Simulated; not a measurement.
# VO3La, PBE +U: a self-consistent calculation at fixed positions

Program: an electronic-structure code (development build), plane waves with its own PAW datasets. The cell is a known structure type with other elements put in, at an estimated volume. It was generated, and needn't be a real material.

## Input

Lengths are in Å, energies in eV and positions fractional. Keys for the starting density, mixing and convergence are left out.

```yaml
crystal:
  lattice:
    - [3.94994463, 0.0, 0.0]
    - [0.0, 3.94994463, 0.0]
    - [0.0, 0.0, 3.94994463]
  atoms:
    - { symbol: V, position: [0.0, 0.0, 0.0], spin: 2.0 }
    - { symbol: O, position: [0.5, 0.0, 0.0] }
    - { symbol: O, position: [0.0, 0.5, 0.0] }
    - { symbol: O, position: [0.0, 0.0, 0.5] }
    - { symbol: La, position: [0.5, 0.5, 0.5] }
kpoints:
  mp_grid: { grid: [5, 5, 5], shift: [0.5, 0.5, 0.5] }
magnetization:
  spin_polarized: true
scf:
  occupations: { method: fermi_dirac }
hamiltonian:
  pseudopotentials: { kind: paw }
  xc: pbe
  hubbard:
    projectors: all-electron-ortho-atomic
    sites: [{ species: V, l: d, u_eff: 4.88 }]
basis:
  ecutwfc: 420
```

## Result

- Free energy: -10868.3816 eV per cell, -2173.6763 eV per atom (its zero depends on the PAW datasets)
- Energy extrapolated to zero smearing: -10868.3815 eV per cell
- Valence electrons: 42
- k-points at the start of the run: 63 (the crystal's symmetry wasn't imposed)
- Spin: collinear
- Total spin moment of the cell: about 2.0 μB

Electrons near each atom are the smooth valence density's integral over a sphere (radii in Å: V 1.40, O 0.95, La 1.40). The spheres may overlap, only waves up to 11 Å⁻¹ are summed, and the values aren't ionic charges. The spin moments are the program's own, from other spheres that don't overlap.

| Atom | Electrons | Spin moment, μB |
|---|---|---|
| V 1 | 13.08 | 1.50 |
| O 2 | 5.74 | 0.01 |
| O 3 | 5.74 | 0.01 |
| O 4 | 5.74 | 0.01 |
| La 5 | 8.07 | 0.02 |

Eigenvalues of the Hubbard occupation matrices (spin up; spin down):

- V 1 3d: 0.12 0.24 0.24 0.98 0.98; 0.07 0.07 0.09 0.21 0.21

Long-wave Fourier components of the smooth valence density, as the integral over the cell of the density times exp(-iG·r), in electrons:

| h k l | d, Å | Re | Im |
|---|---|---|---|
| 0 0 1 | 3.950 | 9.05 | 0.00 |
| 0 1 0 | 3.950 | 9.05 | 0.00 |
| 1 0 0 | 3.950 | 9.05 | 0.00 |
| 0 1 1 | 2.793 | 7.07 | 0.00 |
| 0 1 -1 | 2.793 | 6.96 | 0.00 |
| 1 0 1 | 2.793 | 7.07 | 0.00 |
| 1 0 -1 | 2.793 | 6.96 | 0.00 |
| 1 1 0 | 2.793 | 7.07 | 0.00 |
| 1 -1 0 | 2.793 | 6.96 | 0.00 |
| 1 1 1 | 2.280 | -6.33 | 0.00 |
| 1 1 -1 | 2.280 | -6.43 | 0.00 |
| 1 -1 1 | 2.280 | -6.43 | 0.00 |
| 1 -1 -1 | 2.280 | -6.43 | 0.00 |
| 0 0 2 | 1.975 | 15.9 | 0.00 |

This state isn't known to be the ground state.
